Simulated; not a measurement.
# ErBRh3, r2SCAN: a self-consistent calculation at fixed positions

Program: an electronic-structure code (development build), plane waves with its own PAW datasets. The cell is strained, with displaced atoms. It was generated, and needn't be a real material.

## Input

Lengths are in Å, energies in eV and positions fractional. Keys for the starting density, mixing and convergence are left out.

```yaml
crystal:
  lattice:
    - [4.222769, -0.008193, -0.009221]
    - [-0.008193, 4.214307, -0.005042]
    - [-0.009221, -0.005042, 4.214462]
  atoms:
    - { symbol: Er, position: [0.970663, 0.985748, 0.935041] }
    - { symbol: B, position: [0.506135, 0.526876, 0.494036] }
    - { symbol: Rh, position: [0.00855, 0.508747, 0.476774] }
    - { symbol: Rh, position: [0.502243, 0.995432, 0.491206] }
    - { symbol: Rh, position: [0.502611, 0.50053, 0.024926] }
kpoints:
  mp_grid: { grid: [4, 4, 4], shift: [0.5, 0.5, 0.5] }
magnetization:
  spin_polarized: false
scf:
  occupations: { method: fermi_dirac, width: 0.0305 }
  lower_state_search: standard
hamiltonian:
  pseudopotentials: { kind: paw }
  xc: r2scan
basis:
  ecutwfc: 500
```

## Result

- Free energy: -31501.7830 eV per cell, -6300.3566 eV per atom (its zero depends on the PAW datasets)
- Energy extrapolated to zero smearing: -31501.7371 eV per cell
- Valence electrons: 76
- k-points at the start of the run: 32
- Spin: not polarised

Electrons near each atom are the smooth valence density's integral over a sphere (radii in Å: Er 1.40, B 1.15, Rh 1.40). The spheres may overlap, only waves up to 11 Å⁻¹ are summed, and the values aren't ionic charges.

| Atom | Electrons |
|---|---|
| Er 1 | 20.06 |
| B 2 | 3.45 |
| Rh 3 | 16.44 |
| Rh 4 | 16.49 |
| Rh 5 | 16.47 |

Long-wave Fourier components of the smooth valence density, as its integral over the cell times exp(-iG·r), in electrons:

| h k l | d, Å | Re | Im |
|---|---|---|---|
| 1 0 0 | 4.223 | 1.72 | 2.96 |
| 0 0 1 | 4.214 | 0.60 | 2.06 |
| 0 1 0 | 4.214 | 2.00 | 3.08 |
| 1 0 -1 | 2.990 | 5.01 | -3.45 |
| 1 -1 0 | 2.989 | 5.01 | 1.88 |
| 0 1 -1 | 2.984 | 4.23 | -8.34 |
| 1 1 0 | 2.977 | 4.56 | 4.40 |
| 1 0 1 | 2.977 | 2.80 | 9.39 |
| 0 1 1 | 2.976 | 3.44 | 8.50 |
| 1 -1 -1 | 2.439 | 36.8 | -4.76 |
| 1 1 -1 | 2.437 | 37.1 | -2.74 |
| 1 -1 1 | 2.436 | 35.8 | 5.65 |
| 1 1 1 | 2.426 | 34.5 | 7.30 |
| 2 0 0 | 2.111 | 32.3 | 2.63 |

This state isn't known to be the ground state.
